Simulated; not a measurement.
# O4Na8, PBE: a self-consistent calculation at fixed positions

Program: an electronic-structure code (development build), plane waves with its own PAW datasets. The cell is a slab in vacuum. It was generated, and needn't be a real material.

## Input

Lengths are in Å, energies in eV and positions fractional. Keys for the starting density, mixing and convergence are left out.

```yaml
crystal:
  lattice:
    - [3.914028, 0.0, 0.0]
    - [2.012583, -3.409096, 0.0]
    - [0.0, 0.0, 20.575578]
  atoms:
    - { symbol: O, position: [0.144006, 0.19968, 0.06891] }
    - { symbol: O, position: [0.482493, 0.523874, 0.23786] }
    - { symbol: O, position: [0.775466, 0.917721, 0.389303] }
    - { symbol: O, position: [0.13198, 0.243171, 0.546322] }
    - { symbol: Na, position: [0.519076, 0.522097, 0.118296] }
    - { symbol: Na, position: [0.826184, 0.854296, 0.265153] }
    - { symbol: Na, position: [0.102285, 0.269773, 0.435209] }
    - { symbol: Na, position: [0.451344, 0.644618, 0.580723] }
    - { symbol: Na, position: [0.811928, 0.813096, 0.037454] }
    - { symbol: Na, position: [0.168556, 0.197141, 0.195692] }
    - { symbol: Na, position: [0.440749, 0.544798, 0.344788] }
    - { symbol: Na, position: [0.808697, 0.908375, 0.502659] }
kpoints:
  mp_grid: { grid: [5, 5, 1], shift: [0.0, 0.0, 0.0] }
magnetization:
  spin_polarized: false
scf:
  occupations: { method: fermi_dirac }
  lower_state_search: "off"
hamiltonian:
  pseudopotentials: { kind: paw }
  xc: pbe
basis:
  ecutwfc: 420
```

## Result

- Free energy: -14164.4293 eV per cell, -1180.3691 eV per atom (its zero depends on the PAW datasets)
- Energy extrapolated to zero smearing: -14164.4285 eV per cell
- Valence electrons: 96
- k-points at the start of the run: 13
- Spin: not polarised

Electrons near each atom are the smooth valence density's integral over a sphere (radii in Å: O 0.95, Na 1.40). The spheres may overlap, only waves up to 11 Å⁻¹ are summed, and the values aren't ionic charges.

| Atom | Electrons |
|---|---|
| O 1 | 5.54 |
| O 2 | 5.60 |
| O 3 | 5.56 |
| O 4 | 5.57 |
| Na 5 | 8.42 |
| Na 6 | 8.50 |
| Na 7 | 8.47 |
| Na 8 | 8.42 |
| Na 9 | 8.42 |
| Na 10 | 8.43 |
| Na 11 | 8.51 |
| Na 12 | 8.47 |

Long-wave Fourier components of the smooth valence density, as its integral over the cell times exp(-iG·r), in electrons:

| h k l | d, Å | Re | Im |
|---|---|---|---|
| 0 0 1 | 20.576 | -17.0 | -42.4 |
| 0 0 2 | 10.288 | 13.3 | -12.6 |
| 0 0 3 | 6.859 | -7.54 | -1.16 |
| 0 0 4 | 5.144 | 5.39 | -15.5 |
| 0 0 5 | 4.115 | 5.00 | -5.23 |
| 0 0 6 | 3.429 | -14.7 | -16.7 |
| 1 1 0 | 3.418 | -2.45 | -0.52 |
| 0 1 0 | 3.409 | -2.52 | 3.99 |
| 1 1 1 | 3.372 | 2.26 | -2.97 |
| 1 1 -1 | 3.372 | -5.24 | -1.04 |
| 1 0 0 | 3.370 | -0.38 | 1.79 |
| 0 1 1 | 3.363 | -2.80 | 2.69 |
| 0 1 -1 | 3.363 | -1.60 | -3.63 |
| 1 0 1 | 3.326 | 0.35 | 2.75 |

This state isn't known to be the ground state.
